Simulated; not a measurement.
# CNH, PBE: a self-consistent calculation at fixed positions

Program: an electronic-structure code (development build), plane waves with its own PAW datasets. The system is an isolated atom, molecule or cluster in a periodic box.

## Input

Lengths are in Å, energies in eV and positions fractional. Keys for the starting density, mixing and convergence are left out.

```yaml
crystal:
  lattice:
    - [10.00657, 0.0, 0.0]
    - [0.0, 10.462614, 0.0]
    - [0.0, 0.0, 10.086866]
  atoms:
    - { symbol: C, position: [0.49894403, 0.510433153, 0.465688056], spin: 1.0 }
    - { symbol: "N", position: [0.554779714, 0.421292739, 0.534311944], spin: 1.0 }
    - { symbol: H, position: [0.445220286, 0.578707261, 0.520150892] }
kpoints:
  mp_grid: { grid: [1, 1, 1], shift: [0.0, 0.0, 0.0] }
magnetization:
  spin_polarized: true
scf:
  occupations: { method: gaussian, width: 0.0246 }
hamiltonian:
  pseudopotentials: { kind: paw }
  xc: pbe
basis:
  ecutwfc: 420
```

## Result

- Free energy: -648.0090 eV per cell, -216.0030 eV per atom (its zero depends on the PAW datasets)
- Energy extrapolated to zero smearing: -648.0090 eV per cell
- Valence electrons: 10
- k-points at the start of the run: 1
- Spin: collinear, with every site's spin moment under 0.01 μB

Electrons near each atom are the smooth valence density's integral over a sphere (radii in Å: C 1.06, N 1.02, H 0.66). The spheres may overlap, only waves up to 11 Å⁻¹ are summed, and the values aren't ionic charges.

| Atom | Electrons |
|---|---|
| C 1 | 4.37 |
| N 2 | 4.86 |
| H 3 | 0.85 |

Long-wave Fourier components of the smooth valence density, as its integral over the cell times exp(-iG·r), in electrons:

| h k l | d, Å | Re | Im |
|---|---|---|---|
| 0 1 0 | 10.463 | -8.85 | -1.76 |
| 0 0 1 | 10.087 | -9.33 | 0.34 |
| 1 0 0 | 10.007 | -9.18 | 1.40 |
| 0 1 1 | 7.262 | 8.78 | 1.43 |
| 0 1 -1 | 7.262 | 7.75 | 1.84 |
| 1 1 0 | 7.232 | 9.04 | 0.39 |
| 1 -1 0 | 7.232 | 7.26 | -2.73 |
| 1 0 1 | 7.104 | 8.23 | -1.57 |
| 1 0 -1 | 7.104 | 8.91 | -1.03 |
| 1 1 1 | 5.877 | -8.63 | -0.04 |
| 1 1 -1 | 5.877 | -8.27 | -0.69 |
| 1 -1 1 | 5.877 | -6.03 | 2.52 |
| 1 -1 -1 | 5.877 | -7.52 | 2.56 |
| 0 2 0 | 5.231 | 6.04 | 2.66 |

This state isn't known to be the ground state.
